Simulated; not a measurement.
# Ag4Hg2S4, Hartree-Fock: a self-consistent calculation at fixed positions

Program: an electronic-structure code (development build), plane waves with its own PAW datasets. The cell matches entry 9009717 of the Crystallography Open Database, at 1.000 times its volume per atom.

## Input

Lengths are in Å, energies in eV and positions fractional. Keys for the starting density, mixing and convergence are left out.

```yaml
crystal:
  lattice:
    - [4.039585, 0.0, 0.0]
    - [0.0, 8.005366, 0.0]
    - [-1.937419, 0.0, 6.289878]
  atoms:
    - { symbol: Ag, position: [0.6297, 0.1511, 0.4081] }
    - { symbol: Ag, position: [0.3703, 0.6511, 0.0919] }
    - { symbol: Ag, position: [0.3703, 0.8489, 0.5919] }
    - { symbol: Ag, position: [0.6297, 0.3489, 0.9081] }
    - { symbol: Hg, position: [0.0, 0.0, 0.0] }
    - { symbol: Hg, position: [0.0, 0.5, 0.5] }
    - { symbol: S, position: [0.2014, 0.3705, 0.2338] }
    - { symbol: S, position: [0.7986, 0.8705, 0.2662] }
    - { symbol: S, position: [0.7986, 0.6295, 0.7662] }
    - { symbol: S, position: [0.2014, 0.1295, 0.7338] }
kpoints:
  mp_grid: { grid: [3, 1, 2], shift: [0, 0, 0] }
magnetization:
  spin_polarized: false
scf:
  occupations: { method: methfessel_paxton, width: 0.2633 }
hamiltonian:
  pseudopotentials: { kind: paw }
  xc: hf
basis:
  ecutwfc: 420
```

## Result

The hybrid ran on the mesh above. Its free energy and density were then corrected to a 5×3×3 mesh, by adding the change that a PBE run showed between the two meshes.

- Free energy: -61051.1007 eV per cell, -6105.1101 eV per atom (its zero depends on the PAW datasets)
- Valence electrons: 140
- k-points at the start of the run: 4
- Spin: not polarised

Electrons near each atom are the smooth valence density's integral over a sphere (radii in Å: Ag 1.40, Hg 1.40, S 1.32). The spheres may overlap, only waves up to 11 Å⁻¹ are summed, and the values aren't ionic charges.

| Atom | Electrons |
|---|---|
| Ag 1 | 18.06 |
| Ag 2 | 18.06 |
| Ag 3 | 18.06 |
| Ag 4 | 18.06 |
| Hg 5 | 18.61 |
| Hg 6 | 18.61 |
| S 7 | 5.48 |
| S 8 | 5.48 |
| S 9 | 5.48 |
| S 10 | 5.48 |

Long-wave Fourier components of the smooth valence density, as its integral over the cell times exp(-iG·r), in electrons:

| h k l | d, Å | Re | Im |
|---|---|---|---|
| 0 1 1 | 4.946 | 0.16 | 0.00 |
| 0 1 -1 | 4.946 | 0.16 | 0.00 |
| 0 2 0 | 4.003 | 9.96 | 0.00 |
| 1 0 0 | 3.861 | -6.29 | 0.00 |
| 1 1 0 | 3.477 | 23.9 | 0.00 |
| 1 -1 0 | 3.477 | -23.9 | 0.00 |
| 1 1 -1 | 3.456 | 24.5 | 0.00 |
| 1 -1 -1 | 3.456 | 24.5 | 0.00 |
| 0 2 1 | 3.377 | -15.6 | 0.00 |
| 0 2 -1 | 3.377 | 15.6 | 0.00 |
| 0 0 2 | 3.145 | 35.8 | 0.00 |
| 0 1 2 | 2.927 | 35.9 | 0.00 |
| 0 1 -2 | 2.927 | -35.9 | 0.00 |
| 1 0 -2 | 2.890 | 42.5 | 0.00 |

This state isn't known to be the ground state.
